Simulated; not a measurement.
# Ir2Sn8Li2, PBE: a self-consistent calculation at fixed positions

Program: an electronic-structure code (development build), plane waves with its own PAW datasets. The cell is strained, with displaced atoms. It was generated, and needn't be a real material.

## Input

Lengths are in Å, energies in eV and positions fractional. Keys for the starting density, mixing and convergence are left out.

```yaml
crystal:
  lattice:
    - [0.004282, 6.599389, 0.012171]
    - [6.810016, 0.004282, -0.048962]
    - [3.449248, 3.291371, -5.769587]
  atoms:
    - { symbol: Ir, position: [0.236973, 0.258207, 0.496578] }
    - { symbol: Ir, position: [0.80154, 0.764996, 0.448888] }
    - { symbol: Sn, position: [0.673919, 0.539011, 0.26893] }
    - { symbol: Sn, position: [0.530137, 0.004772, 0.254309] }
    - { symbol: Sn, position: [0.00105, 0.222398, 0.308202] }
    - { symbol: Sn, position: [0.24715, 0.710924, 0.270448] }
    - { symbol: Sn, position: [0.808038, 0.299483, 0.754523] }
    - { symbol: Sn, position: [0.013131, 0.808631, 0.728666] }
    - { symbol: Sn, position: [0.45936, 0.95917, 0.702508] }
    - { symbol: Sn, position: [0.298384, 0.47543, 0.743947] }
    - { symbol: Li, position: [0.018096, 0.995229, 0.003233] }
    - { symbol: Li, position: [0.521261, 0.467781, 0.055875] }
kpoints:
  mp_grid: { grid: [3, 3, 3], shift: [0.5, 0.0, 0.5] }
magnetization:
  spin_polarized: false
scf:
  occupations: { method: fermi_dirac }
  lower_state_search: "off"
hamiltonian:
  pseudopotentials: { kind: paw }
  xc: pbe
basis:
  ecutwfc: 420
```

## Result

- Free energy: -72475.1782 eV per cell, -6039.5982 eV per atom (its zero depends on the PAW datasets)
- Energy extrapolated to zero smearing: -72475.1093 eV per cell
- Valence electrons: 152
- k-points at the start of the run: 14
- Spin: not polarised

Electrons near each atom are the smooth valence density's integral over a sphere (radii in Å: Ir 1.40, Sn 1.40, Li 1.40). The spheres may overlap, only waves up to 11 Å⁻¹ are summed, and the values aren't ionic charges.

| Atom | Electrons |
|---|---|
| Ir 1 | 16.12 |
| Ir 2 | 15.86 |
| Sn 3 | 12.33 |
| Sn 4 | 12.36 |
| Sn 5 | 12.28 |
| Sn 6 | 12.37 |
| Sn 7 | 12.24 |
| Sn 8 | 12.28 |
| Sn 9 | 12.23 |
| Sn 10 | 12.21 |
| Li 11 | 2.88 |
| Li 12 | 2.96 |

Long-wave Fourier components of the smooth valence density, as its integral over the cell times exp(-iG·r), in electrons:

| h k l | d, Å | Re | Im |
|---|---|---|---|
| 0 1 1 | 5.897 | 3.16 | 0.90 |
| 0 1 0 | 5.823 | 0.58 | 2.82 |
| 0 0 1 | 5.751 | -36.2 | -5.57 |
| 1 0 0 | 5.733 | 1.92 | -3.97 |
| 1 0 1 | 5.715 | 2.34 | 9.78 |
| 1 1 1 | 4.742 | 8.06 | 4.56 |
| 1 -1 0 | 4.736 | 5.13 | 4.24 |
| 1 -1 -1 | 3.679 | -20.9 | 3.77 |
| 1 1 2 | 3.672 | -20.1 | 5.83 |
| 1 1 0 | 3.645 | -10.1 | -2.25 |
| 1 -1 1 | 3.633 | -12.4 | -7.42 |
| 0 2 1 | 3.405 | -2.79 | 1.88 |
| 0 1 2 | 3.362 | 3.12 | -10.7 |
| 1 0 -1 | 3.320 | -11.8 | -2.26 |

This state isn't known to be the ground state.
